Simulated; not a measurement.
# Pd2Cd12Ca, a composed functional: a self-consistent calculation at fixed positions

Program: an electronic-structure code (development build), plane waves with its own PAW datasets. The cell is a known structure type with other elements put in, then strained and with its atoms displaced. It was generated, and needn't be a real material.

## Input

Lengths are in Å, energies in eV and positions fractional. Keys for the starting density, mixing and convergence are left out.

```yaml
crystal:
  lattice:
    - [6.230324, -0.111095, 0.037357]
    - [-0.111095, 6.3416, 0.071319]
    - [0.062731, 0.119759, 10.222335]
  atoms:
    - { symbol: Pd, position: [0.000921, 0.49974, 0.272377] }
    - { symbol: Pd, position: [0.509781, 0.009372, 0.726083] }
    - { symbol: Cd, position: [0.252367, 0.755653, 0.288304] }
    - { symbol: Cd, position: [0.74441, 0.742161, 0.718841] }
    - { symbol: Cd, position: [0.744416, 0.239856, 0.279239] }
    - { symbol: Cd, position: [0.22531, 0.268897, 0.731128] }
    - { symbol: Cd, position: [0.993452, 0.507467, 0.056476] }
    - { symbol: Cd, position: [0.511889, 0.993367, 0.945285] }
    - { symbol: Cd, position: [0.004001, 0.499877, 0.504503] }
    - { symbol: Cd, position: [0.491767, 0.993013, 0.502339] }
    - { symbol: Ca, position: [0.003395, 0.992644, 0.005631] }
    - { symbol: Cd, position: [0.273016, 0.245599, 0.284301] }
    - { symbol: Cd, position: [0.24264, 0.739681, 0.726931] }
    - { symbol: Cd, position: [0.734247, 0.748278, 0.280326] }
    - { symbol: Cd, position: [0.759121, 0.272189, 0.731387] }
kpoints:
  mp_grid: { grid: [3, 3, 2], shift: [0.0, 0.0, 0.5] }
magnetization:
  spin_polarized: false
scf:
  occupations: { method: fermi_dirac }
  lower_state_search: "off"
hamiltonian:
  pseudopotentials: { kind: paw }
  xc: { exchange: b88, correlation: pbe }
basis:
  ecutwfc: 420
```

## Result

- Free energy: -115073.7386 eV per cell, -7671.5826 eV per atom (its zero depends on the PAW datasets)
- Energy extrapolated to zero smearing: -115073.6105 eV per cell
- Valence electrons: 286
- k-points at the start of the run: 9
- Spin: not polarised

Electrons near each atom are the smooth valence density's integral over a sphere (radii in Å: Pd 1.40, Cd 1.40, Ca 1.40). The spheres may overlap, only waves up to 11 Å⁻¹ are summed, and the values aren't ionic charges.

| Atom | Electrons |
|---|---|
| Pd 1 | 18.52 |
| Pd 2 | 18.45 |
| Cd 3 | 19.00 |
| Cd 4 | 18.93 |
| Cd 5 | 18.96 |
| Cd 6 | 18.81 |
| Cd 7 | 19.00 |
| Cd 8 | 18.97 |
| Cd 9 | 18.85 |
| Cd 10 | 18.91 |
| Ca 11 | 8.37 |
| Cd 12 | 18.85 |
| Cd 13 | 18.88 |
| Cd 14 | 18.88 |
| Cd 15 | 18.99 |

Long-wave Fourier components of the smooth valence density, as its integral over the cell times exp(-iG·r), in electrons:

| h k l | d, Å | Re | Im |
|---|---|---|---|
| 0 0 1 | 10.220 | -24.9 | 1.11 |
| 0 1 0 | 6.337 | 3.67 | 2.05 |
| 1 0 0 | 6.227 | 7.10 | 1.71 |
| 0 1 1 | 5.443 | 9.14 | 32.8 |
| 1 0 1 | 5.348 | 7.66 | -30.4 |
| 0 1 -1 | 5.330 | 7.29 | -34.9 |
| 1 0 -1 | 5.288 | 9.35 | 37.2 |
| 0 0 2 | 5.110 | -89.8 | 5.59 |
| 1 -1 0 | 4.523 | -89.0 | 2.37 |
| 1 1 0 | 4.365 | -87.2 | -0.95 |
| 1 -1 -1 | 4.147 | 17.9 | 0.81 |
| 1 -1 1 | 4.125 | 7.33 | -1.57 |
| 1 1 1 | 4.051 | 15.6 | 1.05 |
| 0 1 2 | 4.024 | 13.2 | 18.5 |

This state isn't known to be the ground state.
